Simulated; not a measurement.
# Gd3BeSn4, PBE: a self-consistent calculation at fixed positions

Program: an electronic-structure code (development build), plane waves with its own PAW datasets. The cell is a crystal's, with a point defect. It was generated, and needn't be a real material.

## Input

Lengths are in Å, energies in eV and positions fractional. Keys for the starting density, mixing and convergence are left out.

```yaml
crystal:
  lattice:
    - [4.649091, -0.126684, 0.102649]
    - [2.475569, -5.822841, -0.066804]
    - [-0.183272, -0.176917, -8.860432]
  atoms:
    - { symbol: Gd, position: [0.138551, 0.730574, 0.381249] }
    - { symbol: Gd, position: [0.13036, 0.737215, 0.870276] }
    - { symbol: Gd, position: [0.856427, 0.265491, 0.127887] }
    - { symbol: Be, position: [0.868622, 0.266463, 0.627546] }
    - { symbol: Sn, position: [0.422709, 0.162258, 0.376374] }
    - { symbol: Sn, position: [0.415611, 0.151498, 0.871303] }
    - { symbol: Sn, position: [0.591675, 0.830087, 0.131872] }
    - { symbol: Sn, position: [0.566796, 0.842977, 0.624978] }
kpoints:
  mp_grid: { grid: [4, 3, 2], shift: [0.0, 0.0, 0.5] }
magnetization:
  spin_polarized: false
scf:
  occupations: { method: fermi_dirac }
  lower_state_search: "off"
hamiltonian:
  pseudopotentials: { kind: paw }
  xc: pbe
basis:
  ecutwfc: 420
```

## Result

- Free energy: -52167.0125 eV per cell, -6520.8766 eV per atom (its zero depends on the PAW datasets)
- Energy extrapolated to zero smearing: -52165.6586 eV per cell
- Valence electrons: 112
- k-points at the start of the run: 12
- Spin: not polarised

Electrons near each atom are the smooth valence density's integral over a sphere (radii in Å: Gd 1.40, Be 1.31, Sn 1.40). The spheres may overlap, only waves up to 11 Å⁻¹ are summed, and the values aren't ionic charges.

| Atom | Electrons |
|---|---|
| Gd 1 | 15.81 |
| Gd 2 | 15.81 |
| Gd 3 | 15.81 |
| Be 4 | 1.08 |
| Sn 5 | 12.31 |
| Sn 6 | 12.30 |
| Sn 7 | 12.38 |
| Sn 8 | 12.32 |

Long-wave Fourier components of the smooth valence density, as its integral over the cell times exp(-iG·r), in electrons:

| h k l | d, Å | Re | Im |
|---|---|---|---|
| 0 0 1 | 8.848 | 8.86 | -10.0 |
| 0 1 0 | 5.750 | 20.7 | 14.2 |
| 0 1 1 | 4.917 | -10.3 | -6.90 |
| 0 1 -1 | 4.731 | 8.65 | -11.2 |
| 0 0 2 | 4.424 | -1.54 | 12.4 |
| 1 1 0 | 4.388 | -8.23 | 8.81 |
| 1 0 0 | 4.224 | -9.68 | -8.90 |
| 1 1 -1 | 3.972 | 10.8 | -0.42 |
| 1 0 -1 | 3.898 | -2.25 | 12.7 |
| 1 1 1 | 3.891 | -0.19 | -12.0 |
| 1 0 1 | 3.732 | 14.1 | 2.99 |
| 0 1 2 | 3.580 | -5.22 | -0.28 |
| 0 1 -2 | 3.437 | 3.96 | 0.64 |
| 1 1 -2 | 3.156 | 41.2 | -5.46 |

This state isn't known to be the ground state.
